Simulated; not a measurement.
# Rh3Pa, HSE06: a self-consistent calculation at fixed positions

Program: an electronic-structure code (development build), plane waves with its own PAW datasets. The cell is strained, with displaced atoms. It was generated, and needn't be a real material.

## Input

Lengths are in Å, energies in eV and positions fractional. Keys for the starting density, mixing and convergence are left out.

```yaml
crystal:
  lattice:
    - [4.095893, 0.004286, -0.020487]
    - [0.004286, 4.105412, 0.017354]
    - [-0.020487, 0.017354, 4.073758]
  atoms:
    - { symbol: Rh, position: [0.928595, 0.449952, 0.537561], spin: 1.0 }
    - { symbol: Rh, position: [0.526456, 0.002826, 0.533339], spin: 1.0 }
    - { symbol: Rh, position: [0.484306, 0.442636, 0.935947], spin: 1.0 }
    - { symbol: Pa, position: [0.026775, 0.944515, 0.987016] }
kpoints:
  mp_grid: { grid: [5, 5, 5], shift: [0, 0, 0] }
magnetization:
  spin_polarized: true
scf:
  occupations: { method: fermi_dirac, width: 0.1064 }
hamiltonian:
  pseudopotentials: { kind: paw }
  xc: hse06
basis:
  ecutwfc: 420
```

## Result

- Free energy: -32865.5132 eV per cell, -8216.3783 eV per atom (its zero depends on the PAW datasets)
- Energy extrapolated to zero smearing: -32865.4657 eV per cell
- Valence electrons: 64
- k-points at the start of the run: 63
- Spin: collinear
- Total spin moment of the cell: about 1.1 μB

Electrons near each atom are the smooth valence density's integral over a sphere (radii in Å: Rh 1.40, Pa 1.40). The spheres may overlap, only waves up to 11 Å⁻¹ are summed, and the values aren't ionic charges. The spin moments are the program's own, from other spheres that don't overlap.

| Atom | Electrons | Spin moment, μB |
|---|---|---|
| Rh 1 | 16.57 | 0.47 |
| Rh 2 | 16.58 | 0.45 |
| Rh 3 | 16.58 | 0.45 |
| Pa 4 | 9.78 | -0.15 |

Long-wave Fourier components of the smooth valence density, as its integral over the cell times exp(-iG·r), in electrons:

| h k l | d, Å | Re | Im |
|---|---|---|---|
| 0 1 0 | 4.105 | -4.92 | -6.49 |
| 1 0 0 | 4.096 | -7.13 | 5.35 |
| 0 0 1 | 4.074 | -6.39 | 11.6 |
| 0 1 1 | 2.904 | -3.42 | -2.21 |
| 1 0 -1 | 2.903 | -3.47 | -4.16 |
| 1 1 0 | 2.903 | -4.25 | 0.11 |
| 1 -1 0 | 2.896 | -6.83 | -4.61 |
| 0 1 -1 | 2.879 | -7.59 | 4.92 |
| 1 0 1 | 2.874 | -5.37 | -11.3 |
| 1 -1 -1 | 2.375 | 25.1 | -3.12 |
| 1 1 -1 | 2.365 | 23.9 | 8.02 |
| 1 1 1 | 2.363 | 23.0 | 8.01 |
| 1 -1 1 | 2.346 | 26.6 | -3.70 |
| 0 2 0 | 2.053 | 19.0 | 9.44 |

This state isn't known to be the ground state.
